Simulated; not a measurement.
# CaCoN2, r2SCAN: a self-consistent calculation at fixed positions

Program: an electronic-structure code (development build), plane waves with its own PAW datasets. The cell is a known structure type with other elements put in, then strained and with its atoms displaced. It was generated, and needn't be a real material.

## Input

Lengths are in Å, energies in eV and positions fractional. Keys for the starting density, mixing and convergence are left out.

```yaml
crystal:
  lattice:
    - [1.641546, 2.92281, 0.014897]
    - [-1.538912, 2.863555, 0.008009]
    - [-0.022749, -1.906784, 5.228363]
  atoms:
    - { symbol: Ca, position: [0.974806, 0.004139, 0.994745] }
    - { symbol: Co, position: [0.501501, 0.473911, 0.484753] }
    - { symbol: "N", position: [0.234101, 0.225259, 0.706661] }
    - { symbol: "N", position: [0.701843, 0.769206, 0.253734] }
kpoints:
  mp_grid: { grid: [6, 7, 4], shift: [0.5, 0.5, 0.0] }
magnetization:
  spin_polarized: false
scf:
  occupations: { method: fermi_dirac }
  lower_state_search: "off"
hamiltonian:
  pseudopotentials: { kind: paw }
  xc: r2scan
basis:
  ecutwfc: 500
```

## Result

- Free energy: -7722.7168 eV per cell, -1930.6792 eV per atom (its zero depends on the PAW datasets)
- Energy extrapolated to zero smearing: -7722.6550 eV per cell
- Valence electrons: 37
- k-points at the start of the run: 84
- Spin: not polarised

Electrons near each atom are the smooth valence density's integral over a sphere (radii in Å: Ca 1.40, Co 1.39, N 1.02). The spheres may overlap, only waves up to 11 Å⁻¹ are summed, and the values aren't ionic charges.

| Atom | Electrons |
|---|---|
| Ca 1 | 8.84 |
| Co 2 | 16.43 |
| N 3 | 4.66 |
| N 4 | 4.70 |

Long-wave Fourier components of the smooth valence density, as its integral over the cell times exp(-iG·r), in electrons:

| h k l | d, Å | Re | Im |
|---|---|---|---|
| 0 0 1 | 5.236 | -8.41 | -1.35 |
| 1 1 -1 | 2.840 | -6.01 | -0.12 |
| 1 0 0 | 2.788 | -7.41 | 0.84 |
| 1 1 0 | 2.721 | 10.8 | 1.15 |
| 0 1 0 | 2.703 | -5.63 | -2.03 |
| 1 0 -1 | 2.656 | 10.8 | -1.06 |
| 0 0 2 | 2.618 | 10.8 | 1.12 |
| 0 1 -1 | 2.590 | 10.6 | 1.14 |
| 1 1 -2 | 2.320 | 20.0 | -0.26 |
| 1 0 1 | 2.304 | 19.7 | 3.37 |
| 0 1 1 | 2.249 | 19.0 | 3.39 |
| 1 1 1 | 2.136 | -5.20 | -1.58 |
| 1 0 -2 | 2.095 | -4.29 | 2.26 |
| 0 1 -2 | 2.066 | -5.49 | -0.24 |

This state isn't known to be the ground state.
